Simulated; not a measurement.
# Ru3F2Pb2, PBE: a self-consistent calculation at fixed positions

Program: an electronic-structure code (development build), plane waves with its own PAW datasets. The cell is a known structure type with other elements put in, at an estimated volume. It was generated, and needn't be a real material.

## Input

Lengths are in Å, energies in eV and positions fractional. Keys for the starting density, mixing and convergence are left out.

```yaml
crystal:
  lattice:
    - [2.694091, 4.666298, 0.0]
    - [-2.694091, 4.666298, 0.0]
    - [0.0, -3.110865, 4.568256]
  atoms:
    - { symbol: Ru, position: [0.0, 0.0, 0.5] }
    - { symbol: Ru, position: [0.5, 0.0, 0.5] }
    - { symbol: Ru, position: [0.0, 0.5, 0.5] }
    - { symbol: F, position: [0.2809, 0.2809, 0.8427] }
    - { symbol: F, position: [0.7191, 0.7191, 0.1573] }
    - { symbol: Pb, position: [0.5, 0.5, 0.5] }
    - { symbol: Pb, position: [0.0, 0.0, 0.0] }
kpoints:
  mp_grid: { grid: [4, 4, 4], shift: [0.0, 0.0, 0.5] }
magnetization:
  spin_polarized: false
scf:
  occupations: { method: fermi_dirac }
  lower_state_search: "off"
hamiltonian:
  pseudopotentials: { kind: paw }
  xc: pbe
basis:
  ecutwfc: 420
```

## Result

- Free energy: -43059.7709 eV per cell, -6151.3958 eV per atom (its zero depends on the PAW datasets)
- Energy extrapolated to zero smearing: -43059.6438 eV per cell
- Valence electrons: 90
- k-points at the start of the run: 10
- Spin: not polarised

Electrons near each atom are the smooth valence density's integral over a sphere (radii in Å: Ru 1.40, F 0.96, Pb 1.40). The spheres may overlap, only waves up to 11 Å⁻¹ are summed, and the values aren't ionic charges.

| Atom | Electrons |
|---|---|
| Ru 1 | 15.32 |
| Ru 2 | 15.32 |
| Ru 3 | 15.32 |
| F 4 | 6.66 |
| F 5 | 6.66 |
| Pb 6 | 12.30 |
| Pb 7 | 12.21 |

Long-wave Fourier components of the smooth valence density, as its integral over the cell times exp(-iG·r), in electrons:

| h k l | d, Å | Re | Im |
|---|---|---|---|
| 0 0 1 | 4.568 | -31.3 | 0.00 |
| 0 1 0 | 4.417 | 10.1 | 0.00 |
| 1 0 0 | 4.417 | 10.1 | 0.00 |
| 1 1 -1 | 4.417 | 10.1 | 0.00 |
| 1 1 0 | 3.857 | -3.92 | 0.00 |
| 0 1 -1 | 3.857 | -3.92 | 0.00 |
| 1 0 -1 | 3.857 | -3.92 | 0.00 |
| 0 1 1 | 2.762 | 11.8 | 0.00 |
| 1 0 1 | 2.762 | 11.8 | 0.00 |
| 1 1 -2 | 2.762 | 11.8 | 0.00 |
| 1 2 -1 | 2.694 | 14.5 | 0.00 |
| 1 -1 0 | 2.694 | 14.5 | 0.00 |
| 2 1 -1 | 2.694 | 14.5 | 0.00 |
| 1 1 1 | 2.363 | -0.69 | 0.00 |

This state isn't known to be the ground state.
